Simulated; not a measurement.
# I4Sc2, r2SCAN: a self-consistent calculation at fixed positions

Program: an electronic-structure code (development build), plane waves with its own PAW datasets. The cell is a known structure type with other elements put in, then strained and with its atoms displaced. It was generated, and needn't be a real material.

## Input

Lengths are in Å, energies in eV and positions fractional. Keys for the starting density, mixing and convergence are left out.

```yaml
crystal:
  lattice:
    - [0.012629, 4.843923, 4.883714]
    - [4.941113, -0.035476, 4.931819]
    - [4.952229, 4.903144, -0.046592]
  atoms:
    - { symbol: I, position: [0.590752, 0.65828, 0.623681] }
    - { symbol: I, position: [0.139376, 0.616792, 0.603084] }
    - { symbol: I, position: [0.648527, 0.617814, 0.117351] }
    - { symbol: I, position: [0.618628, 0.136447, 0.633641] }
    - { symbol: Sc, position: [0.012244, 0.996054, 0.998603] }
    - { symbol: Sc, position: [0.273376, 0.234575, 0.232258] }
kpoints:
  mp_grid: { grid: [3, 3, 3], shift: [0.5, 0.5, 0.0] }
magnetization:
  spin_polarized: false
scf:
  occupations: { method: fermi_dirac }
  lower_state_search: "off"
hamiltonian:
  pseudopotentials: { kind: paw }
  xc: r2scan
basis:
  ecutwfc: 500
```

## Result

- Free energy: -34389.4351 eV per cell, -5731.5725 eV per atom (its zero depends on the PAW datasets)
- Energy extrapolated to zero smearing: -34389.1964 eV per cell
- Valence electrons: 90
- k-points at the start of the run: 14
- Spin: not polarised

Electrons near each atom are the smooth valence density's integral over a sphere (radii in Å: I 1.40, Sc 1.40). The spheres may overlap, only waves up to 11 Å⁻¹ are summed, and the values aren't ionic charges.

| Atom | Electrons |
|---|---|
| I 1 | 15.05 |
| I 2 | 15.04 |
| I 3 | 15.05 |
| I 4 | 15.04 |
| Sc 5 | 9.08 |
| Sc 6 | 9.08 |

Long-wave Fourier components of the smooth valence density, as its integral over the cell times exp(-iG·r), in electrons:

| h k l | d, Å | Re | Im |
|---|---|---|---|
| 0 0 1 | 5.727 | -11.0 | 11.3 |
| 0 1 0 | 5.710 | -10.2 | 12.1 |
| 1 1 1 | 5.655 | -12.8 | -11.5 |
| 1 0 0 | 5.636 | -14.7 | 8.83 |
| 0 1 1 | 4.940 | 0.46 | -1.16 |
| 1 1 0 | 4.930 | -0.38 | 0.02 |
| 1 0 1 | 4.891 | 3.55 | -0.01 |
| 0 1 -1 | 3.506 | 13.6 | -3.24 |
| 1 2 1 | 3.490 | 13.9 | 6.63 |
| 1 0 -1 | 3.489 | 13.7 | 5.87 |
| 1 1 2 | 3.484 | 13.2 | 1.87 |
| 1 -1 0 | 3.467 | 12.4 | 0.43 |
| 2 1 1 | 3.439 | 13.5 | -6.96 |
| 1 1 -1 | 2.988 | 17.1 | -22.7 |

This state isn't known to be the ground state.
